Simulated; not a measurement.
# Sm3NdZn2, PBE: a self-consistent calculation at fixed positions

Program: an electronic-structure code (development build), plane waves with its own PAW datasets. The cell is a known structure type with other elements put in, at an estimated volume. It was generated, and needn't be a real material.

## Input

Lengths are in Å, energies in eV and positions fractional. Keys for the starting density, mixing and convergence are left out.

```yaml
crystal:
  lattice:
    - [2.41808, 4.188235, 0.0]
    - [-2.41808, 4.188235, 0.0]
    - [0.0, 0.0, 7.703231]
  atoms:
    - { symbol: Sm, position: [0.3333, 0.3334, 0.641] }
    - { symbol: Sm, position: [0.6667, 0.6666, 0.359] }
    - { symbol: Sm, position: [0.0, 0.0, 0.5] }
    - { symbol: Nd, position: [0.0, 0.0, 0.0] }
    - { symbol: Zn, position: [0.3333, 0.3334, 0.25062] }
    - { symbol: Zn, position: [0.6667, 0.6666, 0.74938] }
kpoints:
  mp_grid: { grid: [4, 4, 3], shift: [0.0, 0.0, 0.0] }
magnetization:
  spin_polarized: false
scf:
  occupations: { method: methfessel_paxton, width: 0.0129 }
  lower_state_search: "off"
hamiltonian:
  pseudopotentials: { kind: paw }
  xc: pbe
basis:
  ecutwfc: 420
```

## Result

- Free energy: -38687.1956 eV per cell, -6447.8659 eV per atom (its zero depends on the PAW datasets)
- Energy extrapolated to zero smearing: -38687.1951 eV per cell
- Valence electrons: 86
- k-points at the start of the run: 17
- Spin: not polarised

Electrons near each atom are the smooth valence density's integral over a sphere (radii in Å: Sm 1.40, Nd 1.40, Zn 1.40). The spheres may overlap, only waves up to 11 Å⁻¹ are summed, and the values aren't ionic charges.

| Atom | Electrons |
|---|---|
| Sm 1 | 13.91 |
| Sm 2 | 13.91 |
| Sm 3 | 14.04 |
| Nd 4 | 11.40 |
| Zn 5 | 11.30 |
| Zn 6 | 11.30 |

Long-wave Fourier components of the smooth valence density, as its integral over the cell times exp(-iG·r), in electrons:

| h k l | d, Å | Re | Im |
|---|---|---|---|
| 0 0 1 | 7.703 | -20.4 | 0.00 |
| 0 1 0 | 4.188 | -0.76 | 0.00 |
| 1 0 0 | 4.188 | -0.73 | 0.00 |
| 1 1 0 | 4.188 | -0.73 | 0.00 |
| 0 0 2 | 3.852 | -4.10 | 0.00 |
| 0 1 1 | 3.679 | 1.94 | 0.00 |
| 0 1 -1 | 3.679 | 6.81 | 0.00 |
| 1 0 1 | 3.679 | 1.93 | 0.00 |
| 1 0 -1 | 3.679 | 6.80 | 0.00 |
| 1 1 1 | 3.679 | 6.80 | 0.00 |
| 1 1 -1 | 3.679 | 1.93 | 0.00 |
| 0 1 2 | 2.835 | 10.1 | 0.00 |
| 0 1 -2 | 2.835 | 37.7 | 0.00 |
| 1 0 2 | 2.835 | 10.1 | 0.00 |

A later search on this cell and these settings reached a state 1.9 meV per atom lower, so the state above isn't the ground state.
